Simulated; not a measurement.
# Cu2Ag2Se2, a composed functional: a self-consistent calculation at fixed positions

Program: an electronic-structure code (development build), plane waves with its own PAW datasets. The cell is strained, with displaced atoms. It was generated, and needn't be a real material.

## Input

Lengths are in Å, energies in eV and positions fractional. Keys for the starting density, mixing and convergence are left out.

```yaml
crystal:
  lattice:
    - [4.133913, 0.040604, -0.035705]
    - [0.040257, 4.11151, 0.026793]
    - [-0.054883, 0.041539, 6.346482]
  atoms:
    - { symbol: Cu, position: [0.246675, 0.737438, 0.108637], spin: 1.0 }
    - { symbol: Cu, position: [0.739049, 0.238898, 0.887827], spin: 1.0 }
    - { symbol: Ag, position: [0.250681, 0.235057, 0.455105] }
    - { symbol: Ag, position: [0.75483, 0.746631, 0.54452] }
    - { symbol: Se, position: [0.249558, 0.258, 0.877067] }
    - { symbol: Se, position: [0.732772, 0.732251, 0.122726] }
kpoints:
  mp_grid: { grid: [3, 3, 2], shift: [0, 0, 0] }
magnetization:
  spin_polarized: true
scf:
  occupations: { method: fermi_dirac }
hamiltonian:
  pseudopotentials: { kind: paw }
  xc:
    exchange: pbe
    correlation: pbe
    exx: [{ coeff: 0.28, omega: 0.668 }, { coeff: 0.055 }]
basis:
  ecutwfc: 420
```

## Result

The hybrid ran on the mesh above. Its free energy and density were then corrected to a 4×5×3 mesh, by adding the change that a PBE run showed between the two meshes.

- Free energy: -39374.1465 eV per cell, -6562.3578 eV per atom (its zero depends on the PAW datasets)
- Valence electrons: 108
- k-points at the start of the run: 10
- Spin: collinear, with every site's spin moment under 0.01 μB

Electrons near each atom are the smooth valence density's integral over a sphere (radii in Å: Cu 1.40, Ag 1.40, Se 1.40). The spheres may overlap, only waves up to 11 Å⁻¹ are summed, and the values aren't ionic charges.

| Atom | Electrons |
|---|---|
| Cu 1 | 19.37 |
| Cu 2 | 19.35 |
| Ag 3 | 17.93 |
| Ag 4 | 17.92 |
| Se 5 | 15.67 |
| Se 6 | 15.68 |

Long-wave Fourier components of the smooth valence density, as the integral over the cell of the density times exp(-iG·r), in electrons:

| h k l | d, Å | Re | Im |
|---|---|---|---|
| 0 0 1 | 6.345 | 15.1 | 0.28 |
| 1 0 0 | 4.133 | -1.74 | -0.12 |
| 0 1 0 | 4.111 | -1.12 | -0.01 |
| 1 0 -1 | 3.491 | 9.08 | -0.45 |
| 0 1 1 | 3.471 | 26.1 | 1.64 |
| 1 0 1 | 3.436 | -12.7 | -0.13 |
| 0 1 -1 | 3.429 | -30.9 | -1.41 |
| 0 0 2 | 3.173 | 28.3 | 0.17 |
| 1 1 0 | 2.944 | -17.3 | 0.62 |
| 1 -1 0 | 2.886 | 17.0 | -0.45 |
| 1 1 -1 | 2.673 | 31.6 | 2.15 |
| 1 1 1 | 2.667 | 26.4 | 2.22 |
| 1 -1 -1 | 2.649 | -28.7 | 2.90 |
| 1 -1 1 | 2.606 | -28.5 | 2.34 |

This state isn't known to be the ground state.
